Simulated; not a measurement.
# MnBa2TeO6, PBE: a self-consistent calculation at fixed positions

Program: an electronic-structure code (development build), plane waves with its own PAW datasets. The cell is strained, with displaced atoms. It was generated, and needn't be a real material.

## Input

Lengths are in Å, energies in eV and positions fractional. Keys for the starting density, mixing and convergence are left out.

```yaml
crystal:
  lattice:
    - [3.006351, 1.610649, 4.8048]
    - [-2.918739, 1.697241, 4.720506]
    - [0.118797, -3.288223, 4.755693]
  atoms:
    - { symbol: Mn, position: [0.000183, 0.00187, 0.993942] }
    - { symbol: Ba, position: [0.237347, 0.285249, 0.247645] }
    - { symbol: Ba, position: [0.752749, 0.748235, 0.781645] }
    - { symbol: Te, position: [0.486031, 0.481324, 0.503746] }
    - { symbol: O, position: [0.72399, 0.776618, 0.268519] }
    - { symbol: O, position: [0.277737, 0.698619, 0.76474] }
    - { symbol: O, position: [0.713746, 0.223629, 0.770681] }
    - { symbol: O, position: [0.754699, 0.234668, 0.215544] }
    - { symbol: O, position: [0.297391, 0.254052, 0.769316] }
    - { symbol: O, position: [0.261069, 0.750306, 0.272366] }
kpoints:
  mp_grid: { grid: [4, 4, 4], shift: [0.5, 0.0, 0.5] }
magnetization:
  spin_polarized: false
scf:
  occupations: { method: fermi_dirac }
  lower_state_search: "off"
hamiltonian:
  pseudopotentials: { kind: paw }
  xc: pbe
basis:
  ecutwfc: 420
```

## Result

- Free energy: -26183.1477 eV per cell, -2618.3148 eV per atom (its zero depends on the PAW datasets)
- Energy extrapolated to zero smearing: -26182.9699 eV per cell
- Valence electrons: 87
- k-points at the start of the run: 32
- Spin: not polarised

Electrons near each atom are the smooth valence density's integral over a sphere (radii in Å: Mn 1.40, Ba 1.40, Te 1.40, O 0.95). The spheres may overlap, only waves up to 11 Å⁻¹ are summed, and the values aren't ionic charges.

| Atom | Electrons |
|---|---|
| Mn 1 | 14.62 |
| Ba 2 | 7.42 |
| Ba 3 | 7.41 |
| Te 4 | 15.24 |
| O 5 | 5.60 |
| O 6 | 5.72 |
| O 7 | 5.65 |
| O 8 | 5.68 |
| O 9 | 5.89 |
| O 10 | 5.70 |

Long-wave Fourier components of the smooth valence density, as the integral over the cell of the density times exp(-iG·r), in electrons:

| h k l | d, Å | Re | Im |
|---|---|---|---|
| 0 1 0 | 4.807 | -0.59 | -1.64 |
| 1 0 0 | 4.769 | -3.93 | -0.84 |
| 1 1 1 | 4.759 | -3.00 | -1.06 |
| 0 0 1 | 4.664 | 3.29 | 0.72 |
| 1 0 1 | 4.222 | 22.5 | 0.14 |
| 1 1 0 | 4.069 | 22.6 | 7.34 |
| 0 1 1 | 4.053 | 23.1 | -2.08 |
| 1 -1 0 | 2.961 | 17.1 | 3.70 |
| 2 1 1 | 2.944 | 18.2 | 4.31 |
| 0 1 -1 | 2.916 | 16.2 | -0.22 |
| 1 2 1 | 2.902 | 16.8 | 1.95 |
| 1 1 2 | 2.889 | 16.2 | -3.96 |
| 1 0 -1 | 2.842 | 16.2 | 4.11 |
| 2 0 1 | 2.547 | -2.94 | 0.42 |

This state isn't known to be the ground state. Spin polarisation was switched off, and a magnetic state may lie much lower.
